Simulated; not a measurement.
# CuNd, r2SCAN0: a self-consistent calculation at fixed positions

Program: an electronic-structure code (development build), plane waves with its own PAW datasets. The cell is a known structure type with other elements put in, at an estimated volume. It was generated, and needn't be a real material.

## Input

Lengths are in Å, energies in eV and positions fractional. Keys for the starting density, mixing and convergence are left out.

```yaml
crystal:
  lattice:
    - [3.539004, 0.0, 0.0]
    - [0.0, 3.539004, 0.0]
    - [0.0, 0.0, 3.539004]
  atoms:
    - { symbol: Cu, position: [0.0, 0.0, 0.0] }
    - { symbol: Nd, position: [0.5, 0.5, 0.5] }
kpoints:
  mp_grid: { grid: [3, 3, 3], shift: [0, 0, 0] }
magnetization:
  spin_polarized: false
scf:
  occupations: { method: fermi_dirac, width: 0.0187 }
hamiltonian:
  pseudopotentials: { kind: paw }
  xc: r2scan0
basis:
  ecutwfc: 500
```

## Result

The hybrid ran on the mesh above. Its free energy and density were then corrected to a 5×5×5 mesh, by adding the change that an r2SCAN run showed between the two meshes.

- Free energy: -13968.4293 eV per cell, -6984.2147 eV per atom (its zero depends on the PAW datasets)
- Valence electrons: 33
- Spin: not polarised

Electrons near each atom are the smooth valence density's integral over a sphere (radii in Å: Cu 1.40, Nd 1.40). The spheres may overlap, only waves up to 11 Å⁻¹ are summed, and the values aren't ionic charges.

| Atom | Electrons |
|---|---|
| Cu 1 | 18.56 |
| Nd 2 | 11.61 |

Long-wave Fourier components of the smooth valence density, as the integral over the cell of the density times exp(-iG·r), in electrons:

| h k l | d, Å | Re | Im |
|---|---|---|---|
| 0 0 1 | 3.539 | 7.86 | 0.00 |
| 0 1 0 | 3.539 | 7.87 | 0.00 |
| 1 0 0 | 3.539 | 7.85 | 0.00 |
| 0 1 1 | 2.502 | 18.4 | 0.00 |
| 0 1 -1 | 2.502 | 18.4 | 0.00 |
| 1 0 1 | 2.502 | 18.3 | 0.00 |
| 1 0 -1 | 2.502 | 18.3 | 0.00 |
| 1 1 0 | 2.502 | 18.3 | 0.00 |
| 1 -1 0 | 2.502 | 18.3 | 0.00 |
| 1 1 1 | 2.043 | 8.08 | 0.00 |
| 1 1 -1 | 2.043 | 8.13 | 0.00 |
| 1 -1 1 | 2.043 | 8.12 | 0.00 |
| 1 -1 -1 | 2.043 | 8.11 | 0.00 |
| 0 0 2 | 1.770 | 12.5 | 0.00 |

A later search on this cell and these settings reached a lower state, so the state above isn't the ground state. Spin polarisation was switched off, and a magnetic state may lie much lower.
